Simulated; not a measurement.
# W2BiCuO8, r2SCAN: a self-consistent calculation at fixed positions

Program: an electronic-structure code (development build), plane waves with its own PAW datasets. The cell is strained, with displaced atoms. It was generated, and needn't be a real material.

## Input

Lengths are in Å, energies in eV and positions fractional. Keys for the starting density, mixing and convergence are left out.

```yaml
crystal:
  lattice:
    - [6.065251, -0.000199, 2.7e-05]
    - [-2.105569, 5.697567, -2.9e-05]
    - [-0.162157, -2.094967, 4.535555]
  atoms:
    - { symbol: W, position: [0.050537, 0.617219, 0.393532] }
    - { symbol: W, position: [0.370572, 0.576075, 0.890507] }
    - { symbol: Bi, position: [0.715156, 0.105383, 0.642984] }
    - { symbol: Cu, position: [0.210904, 0.104746, 0.150133] }
    - { symbol: O, position: [0.163508, 0.782821, 0.170822] }
    - { symbol: O, position: [0.936571, 0.835956, 0.607264] }
    - { symbol: O, position: [0.785776, 0.379108, 0.126512] }
    - { symbol: O, position: [0.212056, 0.39912, 0.105002] }
    - { symbol: O, position: [0.513196, 0.374636, 0.639492] }
    - { symbol: O, position: [0.657832, 0.819911, 0.101297] }
    - { symbol: O, position: [0.038908, 0.406199, 0.613656] }
    - { symbol: O, position: [0.371232, 0.798213, 0.686048] }
kpoints:
  mp_grid: { grid: [3, 4, 4], shift: [0.5, 0.0, 0.0] }
magnetization:
  spin_polarized: false
scf:
  occupations: { method: methfessel_paxton, width: 0.2703 }
  lower_state_search: "off"
hamiltonian:
  pseudopotentials: { kind: paw }
  xc: r2scan
basis:
  ecutwfc: 500
```

## Result

- Free energy: -44386.3334 eV per cell, -3698.8611 eV per atom (its zero depends on the PAW datasets)
- Energy extrapolated to zero smearing: -44386.3335 eV per cell
- Valence electrons: 110
- k-points at the start of the run: 26
- Spin: not polarised

Electrons near each atom are the smooth valence density's integral over a sphere (radii in Å: W 1.40, Bi 1.40, Cu 1.40, O 0.95). The spheres may overlap, only waves up to 11 Å⁻¹ are summed, and the values aren't ionic charges.

| Atom | Electrons |
|---|---|
| W 1 | 14.10 |
| W 2 | 13.40 |
| Bi 3 | 12.54 |
| Cu 4 | 18.63 |
| O 5 | 5.91 |
| O 6 | 5.83 |
| O 7 | 5.79 |
| O 8 | 5.89 |
| O 9 | 5.71 |
| O 10 | 5.73 |
| O 11 | 5.84 |
| O 12 | 5.81 |

Long-wave Fourier components of the smooth valence density, as the integral over the cell of the density times exp(-iG·r), in electrons:

| h k l | d, Å | Re | Im |
|---|---|---|---|
| 1 0 0 | 5.585 | 8.06 | -19.5 |
| 0 1 0 | 5.172 | -3.75 | 0.92 |
| 1 -1 0 | 4.849 | -5.99 | 4.22 |
| 0 0 1 | 4.535 | 4.08 | -4.09 |
| 0 1 -1 | 4.461 | 2.44 | 1.45 |
| 1 0 -1 | 3.903 | 5.79 | 0.87 |
| 1 -1 1 | 3.769 | -1.49 | -2.82 |
| 1 1 -1 | 3.258 | 14.7 | -35.6 |
| 1 0 1 | 3.233 | -22.7 | -29.8 |
| 1 1 0 | 3.222 | 1.60 | 4.74 |
| 2 -1 0 | 2.991 | -11.9 | -22.8 |
| 1 -1 -1 | 2.990 | 31.9 | 10.0 |
| 1 -2 1 | 2.888 | 19.3 | -27.1 |
| 0 1 1 | 2.866 | -0.93 | -7.97 |

This state isn't known to be the ground state.
